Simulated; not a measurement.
# ErPd2In, a composed functional: a self-consistent calculation at fixed positions

Program: an electronic-structure code (development build), plane waves with its own PAW datasets. The cell is a crystal's, with a point defect. It was generated, and needn't be a real material.

## Input

Lengths are in Å, energies in eV and positions fractional. Keys for the starting density, mixing and convergence are left out.

```yaml
crystal:
  lattice:
    - [0.027454, 3.386765, 3.16272]
    - [3.491391, -0.006705, 3.196879]
    - [3.54252, 3.472052, -0.057834]
  atoms:
    - { symbol: Er, position: [0.96267, 0.993278, 0.021533] }
    - { symbol: Pd, position: [0.214583, 0.262279, 0.23333] }
    - { symbol: Pd, position: [0.741232, 0.721112, 0.771152] }
    - { symbol: In, position: [0.547181, 0.501505, 0.490135] }
kpoints:
  mp_grid: { grid: [5, 5, 5], shift: [0.5, 0.5, 0.0] }
magnetization:
  spin_polarized: false
scf:
  occupations: { method: gaussian, width: 0.0471 }
  lower_state_search: "off"
hamiltonian:
  pseudopotentials: { kind: paw }
  xc: { exchange: b88, correlation: pbe }
basis:
  ecutwfc: 420
```

## Result

- Free energy: -31718.8303 eV per cell, -7929.7076 eV per atom (its zero depends on the PAW datasets)
- Energy extrapolated to zero smearing: -31718.8023 eV per cell
- Valence electrons: 71
- k-points at the start of the run: 63
- Spin: not polarised

Electrons near each atom are the smooth valence density's integral over a sphere (radii in Å: Er 1.40, Pd 1.40, In 1.40). The spheres may overlap, only waves up to 11 Å⁻¹ are summed, and the values aren't ionic charges.

| Atom | Electrons |
|---|---|
| Er 1 | 20.14 |
| Pd 2 | 17.33 |
| Pd 3 | 17.30 |
| In 4 | 11.59 |

Long-wave Fourier components of the smooth valence density, as its integral over the cell times exp(-iG·r), in electrons:

| h k l | d, Å | Re | Im |
|---|---|---|---|
| 0 0 1 | 3.971 | 10.8 | -2.92 |
| 0 1 0 | 3.896 | 4.03 | 0.63 |
| 1 1 1 | 3.877 | 5.73 | 4.23 |
| 1 0 0 | 3.840 | 9.82 | 6.87 |
| 0 1 1 | 3.502 | -1.62 | -2.03 |
| 1 0 1 | 3.431 | -1.11 | -3.55 |
| 1 1 0 | 3.208 | -1.88 | -2.95 |
| 1 1 2 | 2.479 | 37.6 | 2.06 |
| 1 -1 0 | 2.424 | 36.5 | 2.28 |
| 0 1 -1 | 2.376 | 35.9 | 2.92 |
| 1 0 -1 | 2.373 | 35.2 | 5.18 |
| 1 2 1 | 2.358 | 35.5 | 4.92 |
| 2 1 1 | 2.312 | 32.9 | 6.97 |
| 0 1 2 | 2.113 | 3.86 | -3.11 |

This state isn't known to be the ground state.
